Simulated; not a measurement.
# K4F8Sn4, r2SCAN: a self-consistent calculation at fixed positions

Program: an electronic-structure code (development build), plane waves with its own PAW datasets. The cell is a known structure type with other elements put in, then strained and with its atoms displaced. It was generated, and needn't be a real material.

## Input

Lengths are in Å, energies in eV and positions fractional. Keys for the starting density, mixing and convergence are left out.

```yaml
crystal:
  lattice:
    - [6.055773, 0.015539, -0.020055]
    - [-2.091612, 11.330805, 0.095351]
    - [-1.84514, -1.396595, 5.583898]
  atoms:
    - { symbol: K, position: [0.881333, 0.010534, 0.450122] }
    - { symbol: F, position: [0.690997, 0.191042, 0.205133] }
    - { symbol: F, position: [0.263007, 0.226249, 0.713931] }
    - { symbol: F, position: [0.665706, 0.706858, 0.25713] }
    - { symbol: K, position: [0.208273, 0.25437, 0.234203] }
    - { symbol: Sn, position: [0.279446, 0.659694, 0.175562] }
    - { symbol: Sn, position: [0.322995, 0.941856, 0.027739] }
    - { symbol: F, position: [0.993918, 0.989347, 0.003611] }
    - { symbol: F, position: [0.157001, 0.75945, 0.827123] }
    - { symbol: F, position: [0.450701, 0.494656, 0.529614] }
    - { symbol: F, position: [0.415713, 0.957158, 0.726065] }
    - { symbol: K, position: [0.877178, 0.498774, 0.392206] }
    - { symbol: Sn, position: [0.597112, 0.183332, 0.845673] }
    - { symbol: F, position: [0.139129, 0.470902, 0.938204] }
    - { symbol: Sn, position: [0.466335, 0.430387, 0.88725] }
    - { symbol: K, position: [0.687465, 0.766059, 0.784191] }
kpoints:
  mp_grid: { grid: [3, 2, 3], shift: [0.0, 0.0, 0.5] }
magnetization:
  spin_polarized: false
scf:
  occupations: { method: cold, width: 0.1314 }
  lower_state_search: "off"
hamiltonian:
  pseudopotentials: { kind: paw }
  xc: r2scan
basis:
  ecutwfc: 500
```

## Result

- Free energy: -36808.6696 eV per cell, -2300.5418 eV per atom (its zero depends on the PAW datasets)
- Energy extrapolated to zero smearing: -36808.6673 eV per cell
- Valence electrons: 148
- k-points at the start of the run: 10
- Spin: not polarised

Electrons near each atom are the smooth valence density's integral over a sphere (radii in Å: K 1.40, F 0.96, Sn 1.40). The spheres may overlap, only waves up to 11 Å⁻¹ are summed, and the values aren't ionic charges.

| Atom | Electrons |
|---|---|
| K 1 | 7.79 |
| F 2 | 6.72 |
| F 3 | 6.73 |
| F 4 | 6.68 |
| K 5 | 7.80 |
| Sn 6 | 12.01 |
| Sn 7 | 12.22 |
| F 8 | 6.71 |
| F 9 | 6.71 |
| F 10 | 6.66 |
| F 11 | 6.71 |
| K 12 | 7.81 |
| Sn 13 | 12.23 |
| F 14 | 6.71 |
| Sn 15 | 12.09 |
| K 16 | 7.80 |

Long-wave Fourier components of the smooth valence density, as its integral over the cell times exp(-iG·r), in electrons:

| h k l | d, Å | Re | Im |
|---|---|---|---|
| 0 1 0 | 11.020 | 1.13 | -1.38 |
| 0 0 1 | 5.588 | 30.0 | 7.19 |
| 1 0 0 | 5.584 | -22.4 | -17.9 |
| 1 -1 0 | 5.560 | 1.58 | -0.92 |
| 0 1 -1 | 5.535 | 1.42 | -5.39 |
| 0 2 0 | 5.510 | 5.08 | -3.50 |
| 1 0 -1 | 4.894 | -13.8 | -3.83 |
| 0 1 1 | 4.571 | 14.1 | 8.35 |
| 1 1 0 | 4.552 | 9.62 | 11.0 |
| 1 -2 0 | 4.513 | -4.40 | -4.49 |
| 1 -1 -1 | 4.488 | -28.5 | -10.5 |
| 0 2 -1 | 4.485 | 13.1 | 4.83 |
| 1 1 -1 | 4.458 | 22.2 | 13.4 |
| 1 -2 -1 | 3.676 | -5.41 | -1.34 |

This state isn't known to be the ground state.
